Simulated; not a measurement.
# VH2, PBE: a self-consistent calculation at fixed positions

Program: an electronic-structure code (development build), plane waves with its own PAW datasets. The cell is strained, with displaced atoms. It was generated, and needn't be a real material.

## Input

Lengths are in Å, energies in eV and positions fractional. Keys for the starting density, mixing and convergence are left out.

```yaml
crystal:
  lattice:
    - [0.005029, 2.066489, 2.016801]
    - [2.186902, -0.112179, 2.134009]
    - [2.114267, 2.111063, -0.039545]
  atoms:
    - { symbol: V, position: [0.017181, 0.024844, 0.976741] }
    - { symbol: H, position: [0.304778, 0.26066, 0.240965] }
    - { symbol: H, position: [0.745631, 0.750508, 0.748481] }
kpoints:
  mp_grid: { grid: [7, 7, 7], shift: [0.0, 0.5, 0.5] }
magnetization:
  spin_polarized: false
scf:
  occupations: { method: fermi_dirac }
  lower_state_search: "off"
hamiltonian:
  pseudopotentials: { kind: paw }
  xc: pbe
basis:
  ecutwfc: 420
```

## Result

- Free energy: -2944.6707 eV per cell, -981.5569 eV per atom (its zero depends on the PAW datasets)
- Energy extrapolated to zero smearing: -2944.6437 eV per cell
- Valence electrons: 15
- k-points at the start of the run: 172
- Spin: not polarised

Electrons near each atom are the smooth valence density's integral over a sphere (radii in Å: V 1.40, H 0.66). The spheres may overlap, only waves up to 11 Å⁻¹ are summed, and the values aren't ionic charges.

| Atom | Electrons |
|---|---|
| V 1 | 12.58 |
| H 2 | 0.76 |
| H 3 | 0.76 |

Long-wave Fourier components of the smooth valence density, as its integral over the cell times exp(-iG·r), in electrons:

| h k l | d, Å | Re | Im |
|---|---|---|---|
| 0 1 0 | 2.575 | 7.26 | -1.16 |
| 0 0 1 | 2.462 | 7.01 | 1.03 |
| 1 1 1 | 2.400 | 7.05 | -0.84 |
| 1 0 0 | 2.391 | 6.58 | -0.70 |
| 0 1 1 | 2.146 | 5.19 | -0.06 |
| 1 0 1 | 2.140 | 5.19 | 0.36 |
| 1 1 0 | 2.090 | 4.87 | -1.39 |
| 0 1 -1 | 1.553 | 4.42 | -1.23 |
| 1 -1 0 | 1.538 | 4.48 | 0.11 |
| 1 2 1 | 1.524 | 4.28 | -1.16 |
| 1 1 2 | 1.494 | 4.25 | 0.03 |
| 1 0 -1 | 1.472 | 4.00 | -1.01 |
| 2 1 1 | 1.443 | 3.83 | -0.93 |
| 1 -1 1 | 1.331 | 2.82 | 0.57 |

This state isn't known to be the ground state.
